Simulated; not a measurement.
# Y4Pd2, r2SCAN: a self-consistent calculation at fixed positions

Program: an electronic-structure code (development build), plane waves with its own PAW datasets. The cell is a known structure type with other elements put in, at an estimated volume. It was generated, and needn't be a real material.

## Input

Lengths are in Å, energies in eV and positions fractional. Keys for the starting density, mixing and convergence are left out.

```yaml
crystal:
  lattice:
    - [0.0, 0.0, 5.8125]
    - [3.57681, -3.57681, 2.90625]
    - [3.57681, 3.57681, -2.90625]
  atoms:
    - { symbol: "Y", position: [0.6635, 0.5, 0.827] }
    - { symbol: "Y", position: [0.1635, 0.173, 0.5] }
    - { symbol: "Y", position: [0.3365, 0.5, 0.173] }
    - { symbol: "Y", position: [0.8365, 0.827, 0.5] }
    - { symbol: Pd, position: [0.25, 0.0, 0.0] }
    - { symbol: Pd, position: [0.75, 0.0, 0.0] }
kpoints:
  mp_grid: { grid: [4, 4, 4], shift: [0.0, 0.5, 0.5] }
magnetization:
  spin_polarized: false
scf:
  occupations: { method: fermi_dirac }
  lower_state_search: "off"
hamiltonian:
  pseudopotentials: { kind: paw }
  xc: r2scan
basis:
  ecutwfc: 500
```

## Result

- Free energy: -29413.7387 eV per cell, -4902.2898 eV per atom (its zero depends on the PAW datasets)
- Energy extrapolated to zero smearing: -29413.5819 eV per cell
- Valence electrons: 80
- k-points at the start of the run: 11
- Spin: not polarised

Electrons near each atom are the smooth valence density's integral over a sphere (radii in Å: Y 1.40, Pd 1.40). The spheres may overlap, only waves up to 11 Å⁻¹ are summed, and the values aren't ionic charges.

| Atom | Electrons |
|---|---|
| Y 1 | 8.85 |
| Y 2 | 8.85 |
| Y 3 | 8.85 |
| Y 4 | 8.85 |
| Pd 5 | 17.36 |
| Pd 6 | 17.36 |

Long-wave Fourier components of the smooth valence density, as its integral over the cell times exp(-iG·r), in electrons:

| h k l | d, Å | Re | Im |
|---|---|---|---|
| 0 0 1 | 5.058 | 22.0 | 0.00 |
| 0 1 0 | 5.058 | 22.0 | 0.00 |
| 0 1 1 | 3.577 | 14.9 | 0.00 |
| 0 1 -1 | 3.577 | 14.9 | 0.00 |
| 2 1 -1 | 2.906 | -2.72 | 0.00 |
| 1 0 1 | 2.803 | -14.5 | 0.00 |
| 1 0 -2 | 2.803 | 14.5 | 0.00 |
| 1 1 1 | 2.803 | 14.5 | 0.00 |
| 1 1 -2 | 2.803 | -14.5 | 0.00 |
| 1 2 0 | 2.803 | -14.5 | 0.00 |
| 1 2 -1 | 2.803 | 14.5 | 0.00 |
| 1 -1 0 | 2.803 | 14.5 | 0.00 |
| 1 -1 -1 | 2.803 | -14.5 | 0.00 |
| 0 0 2 | 2.529 | 23.4 | 0.00 |

This state isn't known to be the ground state.
